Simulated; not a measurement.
# Au2La2Mg4, a composed functional: a self-consistent calculation at fixed positions

Program: an electronic-structure code (development build), plane waves with its own PAW datasets. The cell is strained, with displaced atoms. It was generated, and needn't be a real material.

## Input

Lengths are in Å, energies in eV and positions fractional. Keys for the starting density, mixing and convergence are left out.

```yaml
crystal:
  lattice:
    - [4.516344, -0.027318, -0.019579]
    - [2.290254, -5.30228, -0.110225]
    - [0.035073, -0.153201, -8.640227]
  atoms:
    - { symbol: Au, position: [0.777164, 0.446302, 0.747727] }
    - { symbol: Au, position: [0.234642, 0.540713, 0.249998] }
    - { symbol: La, position: [0.059279, 0.883945, 0.750296] }
    - { symbol: La, position: [0.928652, 0.122034, 0.249037] }
    - { symbol: Mg, position: [0.353415, 0.292288, 0.942419] }
    - { symbol: Mg, position: [0.646565, 0.695764, 0.442776] }
    - { symbol: Mg, position: [0.640424, 0.71441, 0.053495] }
    - { symbol: Mg, position: [0.357215, 0.290216, 0.552943] }
kpoints:
  mp_grid: { grid: [3, 2, 1], shift: [0, 0, 0] }
magnetization:
  spin_polarized: false
scf:
  occupations: { method: fermi_dirac }
hamiltonian:
  pseudopotentials: { kind: paw }
  xc: { preset: r2scan0, exx: 0.327 }
basis:
  ecutwfc: 500
```

## Result

The hybrid ran on the mesh above. Its free energy and density were then corrected to a 4×4×2 mesh, by adding the change that an r2SCAN run showed between the two meshes.

- Free energy: -46557.4700 eV per cell, -5819.6837 eV per atom (its zero depends on the PAW datasets)
- Valence electrons: 100
- k-points at the start of the run: 4
- Spin: not polarised

Electrons near each atom are the smooth valence density's integral over a sphere (radii in Å: Au 1.40, La 1.40, Mg 1.40). The spheres may overlap, only waves up to 11 Å⁻¹ are summed, and the values aren't ionic charges.

| Atom | Electrons |
|---|---|
| Au 1 | 17.94 |
| Au 2 | 17.94 |
| La 3 | 8.08 |
| La 4 | 8.08 |
| Mg 5 | 8.89 |
| Mg 6 | 8.88 |
| Mg 7 | 8.88 |
| Mg 8 | 8.89 |

Long-wave Fourier components of the smooth valence density, as its integral over the cell times exp(-iG·r), in electrons:

| h k l | d, Å | Re | Im |
|---|---|---|---|
| 0 0 1 | 8.636 | -0.20 | -0.01 |
| 0 1 0 | 5.286 | -29.2 | -1.62 |
| 0 1 1 | 4.584 | 11.8 | 1.17 |
| 0 1 -1 | 4.436 | -9.82 | -0.19 |
| 0 0 2 | 4.318 | -17.4 | 0.18 |
| 1 1 0 | 4.171 | -2.96 | -0.04 |
| 1 0 0 | 4.135 | -5.03 | 0.20 |
| 1 1 1 | 3.788 | 14.9 | 0.26 |
| 1 0 -1 | 3.740 | 14.8 | -1.58 |
| 1 1 -1 | 3.724 | -15.7 | 0.47 |
| 1 0 1 | 3.720 | -14.9 | 0.86 |
| 0 1 2 | 3.406 | 11.9 | 0.62 |
| 0 1 -2 | 3.285 | 11.7 | 1.46 |
| 1 1 2 | 3.033 | -24.5 | -0.52 |

This state isn't known to be the ground state.
